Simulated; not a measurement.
# Ti4O6, revPBE: a self-consistent calculation at fixed positions

Program: an electronic-structure code (development build), plane waves with its own PAW datasets. The cell matches entry 1010582 of the Crystallography Open Database, at 1.000 times its volume per atom.

## Input

Lengths are in Å, energies in eV and positions fractional. Keys for the starting density, mixing and convergence are left out.

```yaml
crystal:
  lattice:
    - [5.42, 0.0, 0.0]
    - [2.96542, 4.53682, 0.0]
    - [2.96542, 1.6044, 4.24365]
  atoms:
    - { symbol: Ti, position: [0.1, 0.1, 0.1] }
    - { symbol: Ti, position: [0.4, 0.4, 0.4] }
    - { symbol: Ti, position: [0.9, 0.9, 0.9] }
    - { symbol: Ti, position: [0.6, 0.6, 0.6] }
    - { symbol: O, position: [0.7, 0.8, 0.25] }
    - { symbol: O, position: [0.25, 0.7, 0.8] }
    - { symbol: O, position: [0.8, 0.25, 0.7] }
    - { symbol: O, position: [0.3, 0.2, 0.75] }
    - { symbol: O, position: [0.75, 0.3, 0.2] }
    - { symbol: O, position: [0.2, 0.75, 0.3] }
kpoints:
  mp_grid: { grid: [4, 4, 4], shift: [0.5, 0.5, 0.5] }
magnetization:
  spin_polarized: false
scf:
  occupations: { method: fermi_dirac }
  lower_state_search: "off"
hamiltonian:
  pseudopotentials: { kind: paw }
  xc: revpbe
basis:
  ecutwfc: 420
```

## Result

- Free energy: -13405.7212 eV per cell, -1340.5721 eV per atom (its zero depends on the PAW datasets)
- Energy extrapolated to zero smearing: -13405.6862 eV per cell
- Valence electrons: 84
- k-points at the start of the run: 10
- Spin: not polarised

Electrons near each atom are the smooth valence density's integral over a sphere (radii in Å: Ti 1.40, O 0.95). The spheres may overlap, only waves up to 11 Å⁻¹ are summed, and the values aren't ionic charges.

| Atom | Electrons |
|---|---|
| Ti 1 | 15.64 |
| Ti 2 | 15.64 |
| Ti 3 | 15.64 |
| Ti 4 | 15.64 |
| O 5 | 6.39 |
| O 6 | 6.39 |
| O 7 | 6.39 |
| O 8 | 6.39 |
| O 9 | 6.39 |
| O 10 | 6.39 |

Long-wave Fourier components of the smooth valence density, as its integral over the cell times exp(-iG·r), in electrons:

| h k l | d, Å | Re | Im |
|---|---|---|---|
| 0 1 1 | 3.732 | 19.7 | 0.00 |
| 1 0 1 | 3.732 | 19.7 | 0.00 |
| 1 1 0 | 3.732 | 19.7 | 0.00 |
| 1 1 2 | 2.704 | -29.3 | 0.00 |
| 1 2 1 | 2.704 | -29.3 | 0.00 |
| 2 1 1 | 2.704 | -29.3 | 0.00 |
| 0 1 -1 | 2.579 | 17.4 | 0.00 |
| 1 0 -1 | 2.579 | 17.4 | 0.00 |
| 1 -1 0 | 2.579 | 17.4 | 0.00 |
| 2 2 2 | 2.264 | -40.4 | 0.00 |
| 0 2 1 | 2.241 | 8.66 | 0.00 |
| 1 0 2 | 2.241 | 8.66 | 0.00 |
| 0 1 2 | 2.241 | -8.66 | 0.00 |
| 1 2 0 | 2.241 | -8.66 | 0.00 |

This state isn't known to be the ground state.
